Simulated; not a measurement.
# Ge2O8Cd2Li4, PBE: a self-consistent calculation at fixed positions

Program: an electronic-structure code (development build), plane waves with its own PAW datasets. The cell is strained, with displaced atoms. It was generated, and needn't be a real material.

## Input

Lengths are in Å, energies in eV and positions fractional. Keys for the starting density, mixing and convergence are left out.

```yaml
crystal:
  lattice:
    - [6.744885, 0.002046, 0.00261]
    - [0.001686, 5.569878, -6.1e-05]
    - [0.002016, -5.7e-05, 5.210227]
  atoms:
    - { symbol: Ge, position: [0.506308, 0.178776, 0.018256] }
    - { symbol: Ge, position: [0.980871, 0.822733, 0.525992] }
    - { symbol: O, position: [0.507647, 0.20802, 0.378335] }
    - { symbol: O, position: [0.006991, 0.837649, 0.895314] }
    - { symbol: O, position: [0.290191, 0.33284, 0.873319] }
    - { symbol: O, position: [0.192613, 0.664349, 0.409352] }
    - { symbol: O, position: [0.690732, 0.307584, 0.881215] }
    - { symbol: O, position: [0.779168, 0.679394, 0.403403] }
    - { symbol: Cd, position: [0.01068, 0.158617, 0.986974] }
    - { symbol: Cd, position: [0.526692, 0.799757, 0.53739] }
    - { symbol: Li, position: [0.257322, 0.353786, 0.508975] }
    - { symbol: Li, position: [0.2541, 0.683397, 0.020847] }
    - { symbol: Li, position: [0.703446, 0.332071, 0.501801] }
    - { symbol: Li, position: [0.759784, 0.661315, 0.020865] }
    - { symbol: O, position: [0.99895, 0.180676, 0.427983] }
    - { symbol: O, position: [0.484192, 0.869062, 0.946044] }
kpoints:
  mp_grid: { grid: [3, 3, 4], shift: [0.5, 0.5, 0.5] }
magnetization:
  spin_polarized: false
scf:
  occupations: { method: fermi_dirac }
  lower_state_search: "off"
hamiltonian:
  pseudopotentials: { kind: paw }
  xc: pbe
basis:
  ecutwfc: 420
```

## Result

- Free energy: -30461.9960 eV per cell, -1903.8747 eV per atom (its zero depends on the PAW datasets)
- Energy extrapolated to zero smearing: -30461.9960 eV per cell
- Valence electrons: 128
- k-points at the start of the run: 18
- Spin: not polarised

Electrons near each atom are the smooth valence density's integral over a sphere (radii in Å: Ge 1.40, O 0.95, Cd 1.40, Li 1.40). The spheres may overlap, only waves up to 11 Å⁻¹ are summed, and the values aren't ionic charges.

| Atom | Electrons |
|---|---|
| Ge 1 | 15.03 |
| Ge 2 | 14.19 |
| O 3 | 5.70 |
| O 4 | 5.77 |
| O 5 | 5.68 |
| O 6 | 5.68 |
| O 7 | 5.86 |
| O 8 | 5.84 |
| Cd 9 | 19.09 |
| Cd 10 | 18.86 |
| Li 11 | 3.78 |
| Li 12 | 3.41 |
| Li 13 | 4.30 |
| Li 14 | 3.09 |
| O 15 | 5.54 |
| O 16 | 5.73 |

Long-wave Fourier components of the smooth valence density, as the integral over the cell of the density times exp(-iG·r), in electrons:

| h k l | d, Å | Re | Im |
|---|---|---|---|
| 1 0 0 | 6.745 | -1.05 | 3.12 |
| 0 1 0 | 5.570 | 20.9 | 0.06 |
| 0 0 1 | 5.210 | -0.22 | 6.04 |
| 1 1 0 | 4.296 | 0.88 | 0.32 |
| 1 -1 0 | 4.293 | 7.61 | 3.31 |
| 1 0 1 | 4.125 | 4.24 | -5.69 |
| 1 0 -1 | 4.122 | 3.17 | -5.01 |
| 0 1 -1 | 3.805 | 9.70 | -40.6 |
| 0 1 1 | 3.805 | 5.08 | -35.3 |
| 2 0 0 | 3.372 | 43.2 | -7.97 |
| 1 1 1 | 3.315 | 9.01 | 1.27 |
| 1 -1 1 | 3.314 | -4.36 | -0.21 |
| 1 1 -1 | 3.314 | 4.03 | -3.38 |
| 1 -1 -1 | 3.313 | 2.82 | -7.01 |

This state isn't known to be the ground state.
